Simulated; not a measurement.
# Pb2V6, PBE: a self-consistent calculation at fixed positions

Program: an electronic-structure code (development build), plane waves with its own PAW datasets. The cell matches entry 1523836 of the Crystallography Open Database, at 1.011 times its volume per atom.

## Input

Lengths are in Å, energies in eV and positions fractional. Keys for the starting density, mixing and convergence are left out.

```yaml
crystal:
  lattice:
    - [4.95537, 0.0, 0.0]
    - [0.0, 4.95537, 0.0]
    - [0.0, 0.0, 4.95537]
  atoms:
    - { symbol: Pb, position: [0.0, 0.0, 0.0] }
    - { symbol: Pb, position: [0.5, 0.5, 0.5] }
    - { symbol: V, position: [0.25, 0.0, 0.5] }
    - { symbol: V, position: [0.5, 0.75, 0.0] }
    - { symbol: V, position: [0.75, 0.0, 0.5] }
    - { symbol: V, position: [0.5, 0.25, 0.0] }
    - { symbol: V, position: [0.0, 0.5, 0.75] }
    - { symbol: V, position: [0.0, 0.5, 0.25] }
kpoints:
  mp_grid: { grid: [4, 4, 4], shift: [0.5, 0.5, 0.5] }
magnetization:
  spin_polarized: false
scf:
  occupations: { method: fermi_dirac }
  lower_state_search: "off"
hamiltonian:
  pseudopotentials: { kind: paw }
  xc: pbe
basis:
  ecutwfc: 420
```

## Result

- Free energy: -41285.3959 eV per cell, -5160.6745 eV per atom (its zero depends on the PAW datasets)
- Energy extrapolated to zero smearing: -41285.2228 eV per cell
- Valence electrons: 106
- k-points at the start of the run: 4
- Spin: not polarised

Electrons near each atom are the smooth valence density's integral over a sphere (radii in Å: Pb 1.40, V 1.40). The spheres may overlap, only waves up to 11 Å⁻¹ are summed, and the values aren't ionic charges.

| Atom | Electrons |
|---|---|
| Pb 1 | 12.57 |
| Pb 2 | 12.57 |
| V 3 | 12.37 |
| V 4 | 12.37 |
| V 5 | 12.37 |
| V 6 | 12.37 |
| V 7 | 12.37 |
| V 8 | 12.37 |

Long-wave Fourier components of the smooth valence density, as its integral over the cell times exp(-iG·r), in electrons:

| h k l | d, Å | Re | Im |
|---|---|---|---|
| 0 1 1 | 3.504 | -1.25 | 0.00 |
| 0 1 -1 | 3.504 | -1.25 | 0.00 |
| 1 0 1 | 3.504 | -1.25 | 0.00 |
| 1 0 -1 | 3.504 | -1.25 | 0.00 |
| 1 1 0 | 3.504 | -1.25 | 0.00 |
| 1 -1 0 | 3.504 | -1.25 | 0.00 |
| 0 0 2 | 2.478 | 26.3 | 0.00 |
| 0 2 0 | 2.478 | 26.3 | 0.00 |
| 2 0 0 | 2.478 | 26.3 | 0.00 |
| 0 1 2 | 2.216 | 25.3 | 0.00 |
| 0 1 -2 | 2.216 | 25.3 | 0.00 |
| 0 2 1 | 2.216 | -25.3 | 0.00 |
| 0 2 -1 | 2.216 | -25.3 | 0.00 |
| 1 0 2 | 2.216 | -25.3 | 0.00 |

This state isn't known to be the ground state.
